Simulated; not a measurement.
# Pt2CdHf2, PBE: a self-consistent calculation at fixed positions

Program: an electronic-structure code (development build), plane waves with its own PAW datasets. The cell is a known structure type with other elements put in, at an estimated volume. It was generated, and needn't be a real material.

## Input

Lengths are in Å, energies in eV and positions fractional. Keys for the starting density, mixing and convergence are left out.

```yaml
crystal:
  lattice:
    - [-2.119332, 2.758673, 4.270364]
    - [4.238664, 0.0, 0.0]
    - [2.119332, 2.758673, -4.270364]
  atoms:
    - { symbol: Pt, position: [0.73034, 0.5, 0.73034] }
    - { symbol: Pt, position: [0.26966, 0.5, 0.26966] }
    - { symbol: Cd, position: [0.0, 0.0, 0.0] }
    - { symbol: Hf, position: [0.69995, 0.19995, 0.30005] }
    - { symbol: Hf, position: [0.30005, 0.80005, 0.69995] }
kpoints:
  mp_grid: { grid: [4, 5, 4], shift: [0.0, 0.5, 0.0] }
magnetization:
  spin_polarized: false
scf:
  occupations: { method: methfessel_paxton, width: 0.0199 }
  lower_state_search: "off"
hamiltonian:
  pseudopotentials: { kind: paw }
  xc: pbe
basis:
  ecutwfc: 420
```

## Result

- Free energy: -64745.8591 eV per cell, -12949.1718 eV per atom (its zero depends on the PAW datasets)
- Energy extrapolated to zero smearing: -64745.8591 eV per cell
- Valence electrons: 108
- k-points at the start of the run: 27
- Spin: not polarised

Electrons near each atom are the smooth valence density's integral over a sphere (radii in Å: Pt 1.40, Cd 1.40, Hf 1.40). The spheres may overlap, only waves up to 11 Å⁻¹ are summed, and the values aren't ionic charges.

| Atom | Electrons |
|---|---|
| Pt 1 | 17.16 |
| Pt 2 | 17.16 |
| Cd 3 | 19.16 |
| Hf 4 | 23.73 |
| Hf 5 | 23.73 |

Long-wave Fourier components of the smooth valence density, as its integral over the cell times exp(-iG·r), in electrons:

| h k l | d, Å | Re | Im |
|---|---|---|---|
| 0 0 1 | 4.634 | -0.15 | 0.00 |
| 1 0 0 | 4.634 | -0.15 | 0.00 |
| 1 0 -1 | 4.270 | 10.3 | 0.00 |
| 0 1 0 | 3.797 | 1.56 | 0.00 |
| 1 -1 -1 | 3.797 | 1.57 | 0.00 |
| 0 1 1 | 3.361 | -19.7 | 0.00 |
| 1 -1 0 | 3.361 | -19.7 | 0.00 |
| 1 0 1 | 2.759 | 25.8 | 0.00 |
| 0 1 -1 | 2.641 | 40.1 | 0.00 |
| 1 1 0 | 2.641 | 40.1 | 0.00 |
| 1 -1 -2 | 2.641 | 40.1 | 0.00 |
| 2 -1 -1 | 2.641 | 40.1 | 0.00 |
| 1 0 -2 | 2.530 | 34.3 | 0.00 |
| 2 0 -1 | 2.530 | 34.3 | 0.00 |

This state isn't known to be the ground state.
